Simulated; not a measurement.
# Si2Ir2Ga, r2SCAN: a self-consistent calculation at fixed positions

Program: an electronic-structure code (development build), plane waves with its own PAW datasets. The cell is a known structure type with other elements put in, then strained and with its atoms displaced. It was generated, and needn't be a real material.

## Input

Lengths are in Å, energies in eV and positions fractional. Keys for the starting density, mixing and convergence are left out.

```yaml
crystal:
  lattice:
    - [0.028149, 3.708955, -0.023216]
    - [3.926031, 0.028149, 0.078639]
    - [1.879737, 1.897293, -4.806068]
  atoms:
    - { symbol: Si, position: [0.364556, 0.361698, 0.24034] }
    - { symbol: Si, position: [0.613096, 0.651653, 0.744968] }
    - { symbol: Ir, position: [0.714494, 0.252699, 0.503314] }
    - { symbol: Ir, position: [0.27692, 0.740265, 0.510229] }
    - { symbol: Ga, position: [0.967262, 0.954311, 0.999438] }
kpoints:
  mp_grid: { grid: [5, 5, 4], shift: [0.5, 0.0, 0.5] }
magnetization:
  spin_polarized: false
scf:
  occupations: { method: fermi_dirac, width: 0.012 }
  lower_state_search: "off"
hamiltonian:
  pseudopotentials: { kind: paw }
  xc: r2scan
basis:
  ecutwfc: 500
```

## Result

- Free energy: -28965.1363 eV per cell, -5793.0273 eV per atom (its zero depends on the PAW datasets)
- Energy extrapolated to zero smearing: -28965.1355 eV per cell
- Valence electrons: 55
- k-points at the start of the run: 50
- Spin: not polarised

Electrons near each atom are the smooth valence density's integral over a sphere (radii in Å: Si 1.40, Ir 1.40, Ga 1.40). The spheres may overlap, only waves up to 11 Å⁻¹ are summed, and the values aren't ionic charges.

| Atom | Electrons |
|---|---|
| Si 1 | 4.45 |
| Si 2 | 5.05 |
| Ir 3 | 16.83 |
| Ir 4 | 16.87 |
| Ga 5 | 11.93 |

Long-wave Fourier components of the smooth valence density, as its integral over the cell times exp(-iG·r), in electrons:

| h k l | d, Å | Re | Im |
|---|---|---|---|
| 0 0 1 | 4.831 | -16.3 | 1.23 |
| 0 1 0 | 3.687 | 6.54 | 2.91 |
| 0 1 1 | 3.585 | 7.22 | 2.79 |
| 1 0 1 | 3.477 | 12.3 | 1.67 |
| 1 0 0 | 3.448 | 2.92 | 1.72 |
| 1 1 1 | 2.716 | -8.66 | 4.09 |
| 1 -1 0 | 2.675 | -7.30 | -0.57 |
| 0 1 -1 | 2.540 | 9.94 | 2.29 |
| 1 0 2 | 2.447 | 4.78 | 2.03 |
| 0 1 2 | 2.441 | 8.46 | 2.34 |
| 1 0 -1 | 2.416 | 11.1 | 1.84 |
| 0 0 2 | 2.415 | 22.4 | -1.36 |
| 1 1 0 | 2.386 | 21.9 | 4.44 |
| 1 -1 1 | 2.377 | 22.3 | -1.20 |

This state isn't known to be the ground state.
